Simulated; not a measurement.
# BiKS2, HSE06: a self-consistent calculation at fixed positions

Program: an electronic-structure code (development build), plane waves with its own PAW datasets. The cell is strained, with displaced atoms. It was generated, and needn't be a real material.

## Input

Lengths are in Å, energies in eV and positions fractional. Keys for the starting density, mixing and convergence are left out.

```yaml
crystal:
  lattice:
    - [1.867165, 3.431058, 0.013205]
    - [-2.064502, 3.544991, 0.022158]
    - [0.049813, -2.288938, 7.320283]
  atoms:
    - { symbol: Bi, position: [0.989712, 0.998875, 0.004079] }
    - { symbol: K, position: [0.460824, 0.549379, 0.49948] }
    - { symbol: S, position: [0.684028, 0.7409, 0.198311] }
    - { symbol: S, position: [0.27669, 0.293995, 0.75227] }
kpoints:
  mp_grid: { grid: [3, 3, 2], shift: [0, 0, 0] }
magnetization:
  spin_polarized: false
scf:
  occupations: { method: fermi_dirac }
hamiltonian:
  pseudopotentials: { kind: paw }
  xc: hse06
basis:
  ecutwfc: 420
```

## Result

The hybrid ran on the mesh above. Its free energy and density were then corrected to a 5×5×3 mesh, by adding the change that a PBE run showed between the two meshes.

- Free energy: -15746.6929 eV per cell, -3936.6732 eV per atom (its zero depends on the PAW datasets)
- Valence electrons: 36
- k-points at the start of the run: 10
- Spin: not polarised

Electrons near each atom are the smooth valence density's integral over a sphere (radii in Å: Bi 1.40, K 1.40, S 1.32). The spheres may overlap, only waves up to 11 Å⁻¹ are summed, and the values aren't ionic charges.

| Atom | Electrons |
|---|---|
| Bi 1 | 12.64 |
| K 2 | 7.91 |
| S 3 | 5.40 |
| S 4 | 5.30 |

Long-wave Fourier components of the smooth valence density, as the integral over the cell of the density times exp(-iG·r), in electrons:

| h k l | d, Å | Re | Im |
|---|---|---|---|
| 0 0 1 | 7.332 | 6.94 | 0.02 |
| 0 0 2 | 3.666 | 8.81 | -2.48 |
| 0 1 0 | 3.469 | 2.42 | 1.90 |
| 1 1 -1 | 3.436 | 5.07 | 0.96 |
| 0 1 -1 | 3.334 | 7.83 | 0.22 |
| 1 1 0 | 3.330 | 8.51 | 0.19 |
| 1 0 0 | 3.303 | 1.45 | -0.98 |
| 1 0 -1 | 3.195 | 7.63 | 2.22 |
| 0 1 1 | 2.969 | 17.5 | -1.44 |
| 1 1 -2 | 2.930 | 17.4 | -0.91 |
| 1 0 1 | 2.856 | 16.3 | 2.74 |
| 1 1 1 | 2.744 | -0.10 | 0.17 |
| 0 1 -2 | 2.731 | 1.97 | 2.17 |
| 1 0 -2 | 2.659 | 2.24 | -0.21 |

This state isn't known to be the ground state.
